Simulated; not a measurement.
# Tb3Ge4Cu4, a composed functional: a self-consistent calculation at fixed positions

Program: an electronic-structure code (development build), plane waves with its own PAW datasets. The cell matches entry 1532674 of the Crystallography Open Database, at 0.986 times its volume per atom.

## Input

Lengths are in Å, energies in eV and positions fractional. Keys for the starting density, mixing and convergence are left out.

```yaml
crystal:
  lattice:
    - [0.0, 0.0, 4.178748]
    - [0.0, -6.605211, 0.0]
    - [6.934884, 3.302605, -2.089374]
  atoms:
    - { symbol: Tb, position: [0.1309, 0.1309, 0.2618] }
    - { symbol: Tb, position: [0.8691, 0.8691, 0.7382] }
    - { symbol: Tb, position: [0.0, 0.5, 0.0] }
    - { symbol: Ge, position: [0.2158, 0.7158, 0.4316] }
    - { symbol: Ge, position: [0.7842, 0.2842, 0.5684] }
    - { symbol: Cu, position: [0.3294, 0.1424, 0.6588] }
    - { symbol: Cu, position: [0.6706, 0.8576, 0.3412] }
    - { symbol: Cu, position: [0.3294, 0.5164, 0.6588] }
    - { symbol: Cu, position: [0.6706, 0.4836, 0.3412] }
    - { symbol: Ge, position: [0.5, 0.807, 0.0] }
    - { symbol: Ge, position: [0.5, 0.193, 0.0] }
kpoints:
  mp_grid: { grid: [5, 3, 3], shift: [0.5, 0.0, 0.5] }
magnetization:
  spin_polarized: false
scf:
  occupations: { method: gaussian, width: 0.1923 }
  lower_state_search: "off"
hamiltonian:
  pseudopotentials: { kind: paw }
  xc: { exchange: { rpbe: 0.63, rpw86: 0.37 }, correlation: pbe }
basis:
  ecutwfc: 420
```

## Result

- Free energy: -73709.9684 eV per cell, -6700.9062 eV per atom (its zero depends on the PAW datasets)
- Energy extrapolated to zero smearing: -73709.1720 eV per cell
- Valence electrons: 189
- k-points at the start of the run: 16
- Spin: not polarised

Electrons near each atom are the smooth valence density's integral over a sphere (radii in Å: Tb 1.40, Ge 1.40, Cu 1.40). The spheres may overlap, only waves up to 11 Å⁻¹ are summed, and the values aren't ionic charges.

| Atom | Electrons |
|---|---|
| Tb 1 | 16.93 |
| Tb 2 | 16.93 |
| Tb 3 | 16.87 |
| Ge 4 | 13.27 |
| Ge 5 | 13.27 |
| Cu 6 | 18.78 |
| Cu 7 | 18.78 |
| Cu 8 | 18.78 |
| Cu 9 | 18.78 |
| Ge 10 | 13.26 |
| Ge 11 | 13.26 |

Long-wave Fourier components of the smooth valence density, as its integral over the cell times exp(-iG·r), in electrons:

| h k l | d, Å | Re | Im |
|---|---|---|---|
| 0 0 1 | 6.935 | -22.1 | 0.00 |
| 0 1 0 | 5.963 | -3.62 | 0.00 |
| 0 1 -1 | 5.963 | -3.62 | 0.00 |
| 1 0 0 | 4.001 | -15.5 | 0.00 |
| 1 0 -1 | 4.001 | -15.5 | 0.00 |
| 0 1 1 | 3.788 | 10.5 | 0.00 |
| 0 1 -2 | 3.788 | 10.5 | 0.00 |
| 1 1 -1 | 3.531 | 8.47 | 0.00 |
| 1 -1 0 | 3.531 | 8.47 | 0.00 |
| 0 0 2 | 3.467 | -3.44 | 0.00 |
| 0 2 -1 | 3.303 | -0.24 | 0.00 |
| 1 1 0 | 3.147 | -15.1 | 0.00 |
| 1 -1 1 | 3.147 | -15.1 | 0.00 |
| 1 -1 -1 | 3.147 | -15.1 | 0.00 |

This state isn't known to be the ground state.
